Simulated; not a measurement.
# NH3In, a composed functional: a self-consistent calculation at fixed positions

Program: an electronic-structure code (development build), plane waves with its own PAW datasets. The cell is a known structure type with other elements put in, at an estimated volume. It was generated, and needn't be a real material.

## Input

Lengths are in Å, energies in eV and positions fractional. Keys for the starting density, mixing and convergence are left out.

```yaml
crystal:
  lattice:
    - [3.679124, 0.0, 0.0]
    - [0.0, 3.679124, 0.0]
    - [0.0, 0.0, 3.679124]
  atoms:
    - { symbol: "N", position: [0.5, 0.5, 0.5] }
    - { symbol: H, position: [0.5, 0.5, 0.0] }
    - { symbol: H, position: [0.0, 0.5, 0.5] }
    - { symbol: H, position: [0.5, 0.0, 0.5] }
    - { symbol: In, position: [0.0, 0.0, 0.0] }
kpoints:
  mp_grid: { grid: [5, 5, 5], shift: [0.5, 0.5, 0.5] }
magnetization:
  spin_polarized: false
scf:
  occupations: { method: gaussian, width: 0.0137 }
  lower_state_search: "off"
hamiltonian:
  pseudopotentials: { kind: paw }
  xc: { exchange: r2scan, correlation: pbe }
basis:
  ecutwfc: 500
```

## Result

- Free energy: -6037.2601 eV per cell, -1207.4520 eV per atom (its zero depends on the PAW datasets)
- Energy extrapolated to zero smearing: -6037.2598 eV per cell
- Valence electrons: 21
- k-points at the start of the run: 10
- Spin: not polarised

Electrons near each atom are the smooth valence density's integral over a sphere (radii in Å: N 1.02, H 0.66, In 1.40). The spheres may overlap, only waves up to 11 Å⁻¹ are summed, and the values aren't ionic charges.

| Atom | Electrons |
|---|---|
| N 1 | 4.36 |
| H 2 | 0.49 |
| H 3 | 0.49 |
| H 4 | 0.49 |
| In 5 | 11.23 |

Long-wave Fourier components of the smooth valence density, as its integral over the cell times exp(-iG·r), in electrons:

| h k l | d, Å | Re | Im |
|---|---|---|---|
| 0 0 1 | 3.679 | 4.22 | 0.00 |
| 0 1 0 | 3.679 | 4.22 | 0.00 |
| 1 0 0 | 3.679 | 4.22 | 0.00 |
| 0 1 1 | 2.602 | 8.94 | 0.00 |
| 0 1 -1 | 2.602 | 8.94 | 0.00 |
| 1 0 1 | 2.602 | 8.94 | 0.00 |
| 1 0 -1 | 2.602 | 8.94 | 0.00 |
| 1 1 0 | 2.602 | 8.94 | 0.00 |
| 1 -1 0 | 2.602 | 8.94 | 0.00 |
| 1 1 1 | 2.124 | 4.28 | 0.00 |
| 1 1 -1 | 2.124 | 4.28 | 0.00 |
| 1 -1 1 | 2.124 | 4.28 | 0.00 |
| 1 -1 -1 | 2.124 | 4.28 | 0.00 |
| 0 0 2 | 1.840 | 6.70 | 0.00 |

This state isn't known to be the ground state.
